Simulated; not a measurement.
# AuSc2O4, r2SCAN: a self-consistent calculation at fixed positions

Program: an electronic-structure code (development build), plane waves with its own PAW datasets. The cell is a crystal's, with a point defect. It was generated, and needn't be a real material.

## Input

Lengths are in Å, energies in eV and positions fractional. Keys for the starting density, mixing and convergence are left out.

```yaml
crystal:
  lattice:
    - [1.65403, 2.87094, 0.001344]
    - [-1.653147, 2.870431, -0.004161]
    - [0.020985, -0.006199, 12.605068]
  atoms:
    - { symbol: Au, position: [0.642414, 0.733953, 0.746365] }
    - { symbol: Sc, position: [0.065809, 0.01286, 0.985679] }
    - { symbol: Sc, position: [0.983653, 0.027043, 0.499531] }
    - { symbol: O, position: [0.327229, 0.430015, 0.076708] }
    - { symbol: O, position: [0.6772, 0.675994, 0.579978] }
    - { symbol: O, position: [0.352972, 0.360228, 0.411551] }
    - { symbol: O, position: [0.614171, 0.732993, 0.906663] }
kpoints:
  mp_grid: { grid: [6, 6, 2], shift: [0.0, 0.0, 0.0] }
magnetization:
  spin_polarized: false
scf:
  occupations: { method: fermi_dirac }
  lower_state_search: "off"
hamiltonian:
  pseudopotentials: { kind: paw }
  xc: r2scan
total_charge: -1
basis:
  ecutwfc: 500
```

## Result

- Free energy: -19719.6284 eV per cell, -2817.0898 eV per atom (its zero depends on the PAW datasets)
- Energy extrapolated to zero smearing: -19719.6284 eV per cell
- Valence electrons: 66
- k-points at the start of the run: 40
- Spin: not polarised

Electrons near each atom are the smooth valence density's integral over a sphere (radii in Å: Au 1.40, Sc 1.40, O 0.95). The spheres may overlap, only waves up to 11 Å⁻¹ are summed, and the values aren't ionic charges.

| Atom | Electrons |
|---|---|
| Au 1 | 17.96 |
| Sc 2 | 10.12 |
| Sc 3 | 9.82 |
| O 4 | 5.65 |
| O 5 | 5.76 |
| O 6 | 5.65 |
| O 7 | 5.83 |

Long-wave Fourier components of the smooth valence density, as its integral over the cell times exp(-iG·r), in electrons:

| h k l | d, Å | Re | Im |
|---|---|---|---|
| 0 0 1 | 12.605 | -0.50 | 19.5 |
| 0 0 2 | 6.303 | 12.7 | 1.79 |
| 0 0 3 | 4.202 | 0.60 | -12.8 |
| 0 0 4 | 3.151 | 15.4 | 1.96 |
| 1 1 0 | 2.871 | -2.65 | -9.43 |
| 1 0 0 | 2.866 | -5.52 | 6.23 |
| 0 1 0 | 2.865 | 1.49 | 12.6 |
| 1 1 -1 | 2.800 | -15.0 | 7.59 |
| 1 1 1 | 2.798 | 16.5 | -11.4 |
| 1 0 1 | 2.796 | -16.2 | -11.4 |
| 0 1 -1 | 2.796 | 17.9 | 0.16 |
| 1 0 -1 | 2.793 | 14.4 | 2.08 |
| 0 1 1 | 2.792 | -17.4 | 3.22 |
| 1 1 -2 | 2.613 | 14.8 | 5.10 |

This state isn't known to be the ground state.
